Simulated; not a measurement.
# S, r2SCAN: a self-consistent calculation at fixed positions

Program: an electronic-structure code (development build), plane waves with its own PAW datasets. The system is an isolated atom, molecule or cluster in a periodic box.

## Input

Lengths are in Å, energies in eV and positions fractional. Keys for the starting density, mixing and convergence are left out.

```yaml
crystal:
  lattice:
    - [9.010684, 0.0, 0.0]
    - [0.0, 9.010684, 0.0]
    - [0.0, 0.0, 9.010684]
  atoms:
    - { symbol: S, position: [0.5, 0.5, 0.5], spin: 2.0 }
kpoints:
  mp_grid: { grid: [1, 1, 1], shift: [0.0, 0.0, 0.0] }
magnetization:
  spin_polarized: true
scf:
  occupations: { method: gaussian, width: 0.0462 }
hamiltonian:
  pseudopotentials: { kind: paw }
  xc: r2scan
basis:
  ecutwfc: 500
```

## Result

- Free energy: -902.8615 eV per cell, -902.8615 eV per atom (its zero depends on the PAW datasets)
- Energy extrapolated to zero smearing: -902.8615 eV per cell
- Valence electrons: 6
- k-points at the start of the run: 1 (the crystal's symmetry wasn't imposed)
- Spin: collinear
- Total spin moment of the cell: about 2.0 μB

Electrons near each atom are the smooth valence density's integral over a sphere (radii in Å: S 1.32). The spheres may overlap, only waves up to 11 Å⁻¹ are summed, and the values aren't ionic charges. The spin moments are the program's own, from other spheres that don't overlap.

| Atom | Electrons | Spin moment, μB |
|---|---|---|
| S 1 | 4.71 | 2.00 |

Long-wave Fourier components of the smooth valence density, as its integral over the cell times exp(-iG·r), in electrons:

| h k l | d, Å | Re | Im |
|---|---|---|---|
| 0 0 1 | 9.011 | -5.42 | 0.00 |
| 0 1 0 | 9.011 | -5.42 | 0.00 |
| 1 0 0 | 9.011 | -5.42 | 0.00 |
| 0 1 1 | 6.372 | 4.98 | 0.00 |
| 0 1 -1 | 6.372 | 4.83 | 0.00 |
| 1 0 1 | 6.372 | 4.98 | 0.00 |
| 1 0 -1 | 6.372 | 4.83 | 0.00 |
| 1 1 0 | 6.372 | 4.83 | 0.00 |
| 1 -1 0 | 6.372 | 4.98 | 0.00 |
| 1 1 1 | 5.202 | -4.52 | 0.00 |
| 1 1 -1 | 5.202 | -4.24 | 0.00 |
| 1 -1 1 | 5.202 | -4.52 | 0.00 |
| 1 -1 -1 | 5.202 | -4.52 | 0.00 |
| 0 0 2 | 4.505 | 4.03 | 0.00 |

This state isn't known to be the ground state.
